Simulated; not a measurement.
# WCu2S4, PBE with spin-orbit coupling: a self-consistent calculation at fixed positions

Program: an electronic-structure code (development build), plane waves with its own PAW datasets. The cell matches entry 7117863 of the Crystallography Open Database, at 0.992 times its volume per atom.

## Input

Lengths are in Å, energies in eV and positions fractional. Keys for the starting density, mixing and convergence are left out.

```yaml
crystal:
  lattice:
    - [-2.71511241, 2.71511241, 5.02135311]
    - [2.71511241, -2.71511241, 5.02135311]
    - [2.71511241, 2.71511241, -5.02135311]
  atoms:
    - { symbol: W, position: [0.0, 0.0, 0.0], spin: 1, spin_axis: [0.42952, 0.42952, -0.79437] }
    - { symbol: Cu, position: [0.0, 0.5, 0.5], spin: 1, spin_axis: [0.42952, 0.42952, -0.79437] }
    - { symbol: Cu, position: [0.5, 0.0, 0.5], spin: 1, spin_axis: [0.42952, 0.42952, -0.79437] }
    - { symbol: S, position: [0.357, 0.357, 0.4762] }
    - { symbol: S, position: [0.643, 0.1192, 0.0] }
    - { symbol: S, position: [0.8808, 0.8808, 0.5238] }
    - { symbol: S, position: [0.1192, 0.643, 0.0] }
kpoints:
  mp_grid: { grid: [4, 4, 5], shift: [0.0, 0.0, 0.5] }
magnetization:
  noncollinear: true
  spin_orbit: true
scf:
  occupations: { method: fermi_dirac }
hamiltonian:
  pseudopotentials: { kind: paw_fr }
  xc: pbe
total_charge: 1
basis:
  ecutwfc: 420
```

## Result

- Free energy: -27278.5030 eV per cell, -3896.9290 eV per atom (its zero depends on the PAW datasets)
- Energy extrapolated to zero smearing: -27278.4268 eV per cell
- Valence electrons: 75
- k-points at the start of the run: 42
- Spin: spinor wavefunctions, with every site's spin moment under 0.01 μB

Electrons near each atom are the smooth valence density's integral over a sphere (radii in Å: W 1.40, Cu 1.40, S 1.32). The spheres may overlap, only waves up to 11 Å⁻¹ are summed, and the values aren't ionic charges.

| Atom | Electrons |
|---|---|
| W 1 | 13.07 |
| Cu 2 | 18.87 |
| Cu 3 | 18.87 |
| S 4 | 5.47 |
| S 5 | 5.48 |
| S 6 | 5.47 |
| S 7 | 5.48 |

Long-wave Fourier components of the smooth valence density, as its integral over the cell times exp(-iG·r), in electrons:

| h k l | d, Å | Re | Im |
|---|---|---|---|
| 1 1 -1 | 5.021 | 46.1 | 0.00 |
| 0 1 0 | 4.777 | 11.4 | 0.00 |
| 0 1 -1 | 4.777 | 11.4 | 0.00 |
| 1 0 0 | 4.777 | 11.4 | 0.00 |
| 1 0 -1 | 4.777 | 11.4 | 0.00 |
| 0 0 1 | 3.840 | -22.5 | 0.00 |
| 1 -1 0 | 3.840 | -22.5 | 0.00 |
| 1 1 0 | 3.050 | -21.8 | 10.5 |
| 0 2 -1 | 3.050 | -21.8 | -10.5 |
| 2 0 -1 | 3.050 | -21.8 | -10.5 |
| 1 1 -2 | 3.050 | -21.8 | 10.5 |
| 1 2 -1 | 2.850 | 6.41 | 0.00 |
| 1 2 -2 | 2.850 | 6.41 | 0.00 |
| 2 1 -1 | 2.850 | 6.41 | 0.00 |

This state isn't known to be the ground state.
